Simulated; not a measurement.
# EuSi6, revPBE: a self-consistent calculation at fixed positions

Program: an electronic-structure code (development build), plane waves with its own PAW datasets. The cell is disordered. It was generated, and needn't be a real material.

## Input

Lengths are in Å, energies in eV and positions fractional. Keys for the starting density, mixing and convergence are left out.

```yaml
crystal:
  lattice:
    - [5.450218, 0.526314, -0.458064]
    - [0.798629, 5.44911, -0.000343]
    - [1.393214, 0.29976, 4.717477]
  atoms:
    - { symbol: Eu, position: [0.222587, 0.730073, 0.377786] }
    - { symbol: Si, position: [0.500419, 0.890932, 0.797098] }
    - { symbol: Si, position: [0.057632, 0.265532, 0.337316] }
    - { symbol: Si, position: [0.672005, 0.452102, 0.650946] }
    - { symbol: Si, position: [0.777925, 0.576874, 0.076883] }
    - { symbol: Si, position: [0.259231, 0.331504, 0.85031] }
    - { symbol: Si, position: [0.900138, 0.988935, 0.930235] }
kpoints:
  mp_grid: { grid: [4, 4, 4], shift: [0.5, 0.0, 0.5] }
magnetization:
  spin_polarized: false
scf:
  occupations: { method: fermi_dirac }
  lower_state_search: "off"
hamiltonian:
  pseudopotentials: { kind: paw }
  xc: revpbe
basis:
  ecutwfc: 420
```

## Result

- Free energy: -12593.8145 eV per cell, -1799.1164 eV per atom (its zero depends on the PAW datasets)
- Energy extrapolated to zero smearing: -12593.4005 eV per cell
- Valence electrons: 41
- k-points at the start of the run: 32
- Spin: not polarised

Electrons near each atom are the smooth valence density's integral over a sphere (radii in Å: Eu 1.40, Si 1.40). The spheres may overlap, only waves up to 11 Å⁻¹ are summed, and the values aren't ionic charges.

| Atom | Electrons |
|---|---|
| Eu 1 | 14.82 |
| Si 2 | 3.28 |
| Si 3 | 3.38 |
| Si 4 | 3.37 |
| Si 5 | 3.39 |
| Si 6 | 3.25 |
| Si 7 | 3.07 |

Long-wave Fourier components of the smooth valence density, as its integral over the cell times exp(-iG·r), in electrons:

| h k l | d, Å | Re | Im |
|---|---|---|---|
| 0 1 0 | 5.340 | -3.45 | 11.0 |
| 1 0 0 | 5.240 | 3.34 | -10.6 |
| 0 0 1 | 4.815 | -5.68 | -5.05 |
| 1 1 0 | 4.245 | 9.28 | -0.29 |
| 1 0 1 | 3.934 | -8.88 | 4.24 |
| 0 1 1 | 3.677 | 9.30 | -4.79 |
| 1 1 1 | 3.548 | -7.58 | -7.96 |
| 0 1 -1 | 3.483 | -4.95 | -8.05 |
| 1 -1 0 | 3.381 | -8.11 | 0.44 |
| 1 0 -1 | 3.253 | 6.20 | 11.7 |
| 1 1 -1 | 2.913 | -8.47 | 4.93 |
| 1 -1 1 | 2.888 | 7.36 | 6.84 |
| 0 2 0 | 2.670 | -7.54 | -0.87 |
| 1 -1 -1 | 2.660 | 7.15 | -5.73 |

This state isn't known to be the ground state.
